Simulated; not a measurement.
# SnMn3N, r2SCAN: a self-consistent calculation at fixed positions

Program: an electronic-structure code (development build), plane waves with its own PAW datasets. The cell is strained, with displaced atoms. It was generated, and needn't be a real material.

## Input

Lengths are in Å, energies in eV and positions fractional. Keys for the starting density, mixing and convergence are left out.

```yaml
crystal:
  lattice:
    - [3.876964, 0.0066, 0.009675]
    - [0.0066, 3.924589, 0.022529]
    - [0.009675, 0.022529, 3.954027]
  atoms:
    - { symbol: Sn, position: [0.016331, 0.99723, 0.987029] }
    - { symbol: Mn, position: [0.02355, 0.500156, 0.475882] }
    - { symbol: Mn, position: [0.489306, 0.996899, 0.499072] }
    - { symbol: Mn, position: [0.496519, 0.508868, 0.999133] }
    - { symbol: "N", position: [0.504355, 0.487316, 0.497554] }
kpoints:
  mp_grid: { grid: [5, 5, 5], shift: [0.0, 0.5, 0.5] }
magnetization:
  spin_polarized: false
scf:
  occupations: { method: fermi_dirac }
  lower_state_search: "off"
hamiltonian:
  pseudopotentials: { kind: paw }
  xc: r2scan
basis:
  ecutwfc: 500
```

## Result

- Free energy: -18134.2646 eV per cell, -3626.8529 eV per atom (its zero depends on the PAW datasets)
- Energy extrapolated to zero smearing: -18134.1389 eV per cell
- Valence electrons: 64
- k-points at the start of the run: 63
- Spin: not polarised

Electrons near each atom are the smooth valence density's integral over a sphere (radii in Å: Sn 1.40, Mn 1.40, N 1.02). The spheres may overlap, only waves up to 11 Å⁻¹ are summed, and the values aren't ionic charges.

| Atom | Electrons |
|---|---|
| Sn 1 | 12.51 |
| Mn 2 | 15.17 |
| Mn 3 | 15.10 |
| Mn 4 | 15.05 |
| N 5 | 5.17 |

Long-wave Fourier components of the smooth valence density, as its integral over the cell times exp(-iG·r), in electrons:

| h k l | d, Å | Re | Im |
|---|---|---|---|
| 0 0 1 | 3.954 | -5.82 | -1.08 |
| 0 1 0 | 3.924 | -5.89 | 0.79 |
| 1 0 0 | 3.877 | -6.06 | -3.77 |
| 0 1 1 | 2.801 | 0.61 | 2.84 |
| 1 0 1 | 2.775 | 0.71 | 0.23 |
| 0 1 -1 | 2.769 | 0.60 | -1.33 |
| 1 1 0 | 2.763 | 0.84 | -0.19 |
| 1 0 -1 | 2.761 | 1.02 | 1.89 |
| 1 -1 0 | 2.753 | 0.73 | 0.52 |
| 1 1 1 | 2.277 | 29.0 | 0.36 |
| 1 -1 -1 | 2.264 | 28.4 | -2.42 |
| 1 -1 1 | 2.255 | 28.7 | 1.19 |
| 1 1 -1 | 2.252 | 28.2 | -3.24 |
| 0 0 2 | 1.977 | 29.0 | 3.25 |

This state isn't known to be the ground state.
